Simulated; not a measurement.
# La2NiO4, PBE: a self-consistent calculation at fixed positions

Program: an electronic-structure code (development build), plane waves with its own PAW datasets. The cell is a slab in vacuum. It was generated, and needn't be a real material.

## Input

Lengths are in Å, energies in eV and positions fractional. Keys for the starting density, mixing and convergence are left out.

```yaml
crystal:
  lattice:
    - [3.90663, 0.0, 0.0]
    - [0.102066, -3.831139, 0.0]
    - [0.0, 0.0, 21.52329688]
  atoms:
    - { symbol: La, position: [0.809654, 0.856194, 0.58025024] }
    - { symbol: La, position: [0.775446, 0.724868, 0.41720634] }
    - { symbol: Ni, position: [0.29465, 0.27102, 0.49651417] }
    - { symbol: O, position: [0.250868, 0.800487, 0.49361669] }
    - { symbol: O, position: [0.788394, 0.306713, 0.49923277] }
    - { symbol: O, position: [0.259616, 0.285321, 0.39492091] }
    - { symbol: O, position: [0.250548, 0.314269, 0.60507909] }
kpoints:
  mp_grid: { grid: [5, 5, 1], shift: [0.0, 0.0, 0.0] }
magnetization:
  spin_polarized: false
scf:
  occupations: { method: fermi_dirac }
hamiltonian:
  pseudopotentials: { kind: paw }
  xc: pbe
efield:
  axis: 3
  dipole_correction: true
basis:
  ecutwfc: 420
```

## Result

- Free energy: -20615.4608 eV per cell, -2945.0658 eV per atom (its zero depends on the PAW datasets)
- Energy extrapolated to zero smearing: -20615.4123 eV per cell
- Valence electrons: 64
- k-points at the start of the run: 13
- Spin: not polarised

Electrons near each atom are the smooth valence density's integral over a sphere (radii in Å: La 1.40, Ni 1.38, O 0.95). The spheres may overlap, only waves up to 11 Å⁻¹ are summed, and the values aren't ionic charges.

| Atom | Electrons |
|---|---|
| La 1 | 8.14 |
| La 2 | 8.17 |
| Ni 3 | 18.35 |
| O 4 | 5.72 |
| O 5 | 5.72 |
| O 6 | 5.53 |
| O 7 | 5.51 |

Long-wave Fourier components of the smooth valence density, as its integral over the cell times exp(-iG·r), in electrons:

| h k l | d, Å | Re | Im |
|---|---|---|---|
| 0 0 1 | 21.523 | -58.0 | -0.81 |
| 0 0 2 | 10.762 | 42.6 | 1.47 |
| 0 0 3 | 7.174 | -24.4 | -1.92 |
| 0 0 4 | 5.381 | 10.4 | 2.21 |
| 0 0 5 | 4.305 | -4.52 | -2.44 |
| 1 0 0 | 3.905 | -0.28 | -14.2 |
| 1 0 1 | 3.842 | 0.35 | 14.1 |
| 1 0 -1 | 3.842 | 0.86 | 12.5 |
| 0 1 0 | 3.831 | -2.78 | -14.7 |
| 0 1 1 | 3.772 | 2.72 | 15.4 |
| 0 1 -1 | 3.772 | 2.11 | 12.3 |
| 1 0 2 | 3.671 | -0.85 | -12.6 |
| 1 0 -2 | 3.671 | -2.08 | -9.88 |
| 0 1 2 | 3.609 | -1.97 | -14.4 |

This state isn't known to be the ground state.
